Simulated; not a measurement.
# In2Hg2, HSE06: a self-consistent calculation at fixed positions

Program: an electronic-structure code (development build), plane waves with its own PAW datasets. The cell is strained, with displaced atoms. It was generated, and needn't be a real material.

## Input

Lengths are in Å, energies in eV and positions fractional. Keys for the starting density, mixing and convergence are left out.

```yaml
crystal:
  lattice:
    - [5.331433, 3.075886, 0.004822]
    - [-1.772282, 3.067463, -0.003201]
    - [-1.769784, 1.019389, 4.356387]
  atoms:
    - { symbol: In, position: [0.25736, 0.249732, 0.506946] }
    - { symbol: In, position: [0.757237, 0.699422, 0.523468] }
    - { symbol: Hg, position: [0.011442, 0.008288, 0.016453] }
    - { symbol: Hg, position: [0.468067, 0.551374, 0.990889] }
kpoints:
  mp_grid: { grid: [2, 4, 3], shift: [0, 0, 0] }
magnetization:
  spin_polarized: false
scf:
  occupations: { method: fermi_dirac }
hamiltonian:
  pseudopotentials: { kind: paw }
  xc: hse06
basis:
  ecutwfc: 420
```

## Result

The hybrid ran on the mesh above. Its free energy and density were then corrected to a 3×6×4 mesh, by adding the change that a PBE run showed between the two meshes.

- Free energy: -38836.6029 eV per cell, -9709.1507 eV per atom (its zero depends on the PAW datasets)
- Valence electrons: 66
- k-points at the start of the run: 14
- Spin: not polarised

Electrons near each atom are the smooth valence density's integral over a sphere (radii in Å: In 1.40, Hg 1.40). The spheres may overlap, only waves up to 11 Å⁻¹ are summed, and the values aren't ionic charges.

| Atom | Electrons |
|---|---|
| In 1 | 11.46 |
| In 2 | 11.37 |
| Hg 3 | 18.64 |
| Hg 4 | 18.65 |

Long-wave Fourier components of the smooth valence density, as its integral over the cell times exp(-iG·r), in electrons:

| h k l | d, Å | Re | Im |
|---|---|---|---|
| 1 0 0 | 5.994 | 0.30 | -4.76 |
| 0 0 1 | 4.359 | 12.1 | 1.12 |
| 1 0 -1 | 3.983 | 1.11 | -1.61 |
| 0 1 0 | 3.284 | -1.85 | 3.16 |
| 0 1 1 | 3.280 | 2.03 | 1.55 |
| 1 0 1 | 3.196 | -0.57 | -5.52 |
| 2 0 0 | 2.997 | 8.87 | 4.48 |
| 1 1 0 | 2.989 | 9.99 | -4.76 |
| 1 -1 -1 | 2.988 | 8.71 | 8.32 |
| 2 0 -1 | 2.783 | 36.7 | 3.52 |
| 1 -1 0 | 2.782 | 35.4 | 2.79 |
| 1 1 1 | 2.778 | 36.9 | -3.13 |
| 2 -1 -1 | 2.314 | 0.86 | -5.61 |
| 2 1 0 | 2.313 | 1.67 | -2.48 |

This state isn't known to be the ground state.
